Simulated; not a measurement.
# TbBi2ClO4, LDA: a self-consistent calculation at fixed positions

Program: an electronic-structure code (development build), plane waves with its own PAW datasets. The cell matches entry 1526495 of the Crystallography Open Database, at 1.035 times its volume per atom.

## Input

Lengths are in Å, energies in eV and positions fractional. Keys for the starting density, mixing and convergence are left out.

```yaml
crystal:
  lattice:
    - [3.907362, 0.0, 0.0]
    - [0.0, 3.907362, 0.0]
    - [0.0, 0.0, 9.015666]
  atoms:
    - { symbol: Tb, position: [0.0, 0.0, 0.0] }
    - { symbol: Bi, position: [0.5, 0.5, 0.7182] }
    - { symbol: Bi, position: [0.5, 0.5, 0.2818] }
    - { symbol: Cl, position: [0.0, 0.0, 0.5] }
    - { symbol: O, position: [0.5, 0.0, 0.842] }
    - { symbol: O, position: [0.0, 0.5, 0.842] }
    - { symbol: O, position: [0.5, 0.0, 0.158] }
    - { symbol: O, position: [0.0, 0.5, 0.158] }
kpoints:
  mp_grid: { grid: [5, 5, 2], shift: [0.0, 0.0, 0.5] }
magnetization:
  spin_polarized: false
scf:
  occupations: { method: methfessel_paxton, width: 0.1632 }
  lower_state_search: "off"
hamiltonian:
  pseudopotentials: { kind: paw }
  xc: lda
basis:
  ecutwfc: 420
```

## Result

- Free energy: -37170.7090 eV per cell, -4646.3386 eV per atom (its zero depends on the PAW datasets)
- Energy extrapolated to zero smearing: -37170.6585 eV per cell
- Valence electrons: 80
- k-points at the start of the run: 6
- Spin: not polarised

Electrons near each atom are the smooth valence density's integral over a sphere (radii in Å: Tb 1.40, Bi 1.40, Cl 1.28, O 0.95). The spheres may overlap, only waves up to 11 Å⁻¹ are summed, and the values aren't ionic charges.

| Atom | Electrons |
|---|---|
| Tb 1 | 16.85 |
| Bi 2 | 12.72 |
| Bi 3 | 12.72 |
| Cl 4 | 6.14 |
| O 5 | 5.63 |
| O 6 | 5.63 |
| O 7 | 5.63 |
| O 8 | 5.63 |

Long-wave Fourier components of the smooth valence density, as its integral over the cell times exp(-iG·r), in electrons:

| h k l | d, Å | Re | Im |
|---|---|---|---|
| 0 0 1 | 9.016 | 18.5 | 0.00 |
| 0 0 2 | 4.508 | -8.53 | 0.00 |
| 0 1 0 | 3.907 | -1.07 | 0.00 |
| 1 0 0 | 3.907 | -1.07 | 0.00 |
| 0 1 1 | 3.585 | 12.5 | 0.00 |
| 0 1 -1 | 3.585 | 12.5 | 0.00 |
| 1 0 1 | 3.585 | 12.5 | 0.00 |
| 1 0 -1 | 3.585 | 12.5 | 0.00 |
| 0 0 3 | 3.005 | -0.76 | 0.00 |
| 0 1 2 | 2.953 | 29.1 | 0.00 |
| 0 1 -2 | 2.953 | 29.1 | 0.00 |
| 1 0 2 | 2.953 | 29.1 | 0.00 |
| 1 0 -2 | 2.953 | 29.1 | 0.00 |
| 1 1 0 | 2.763 | 11.3 | 0.00 |

This state isn't known to be the ground state.
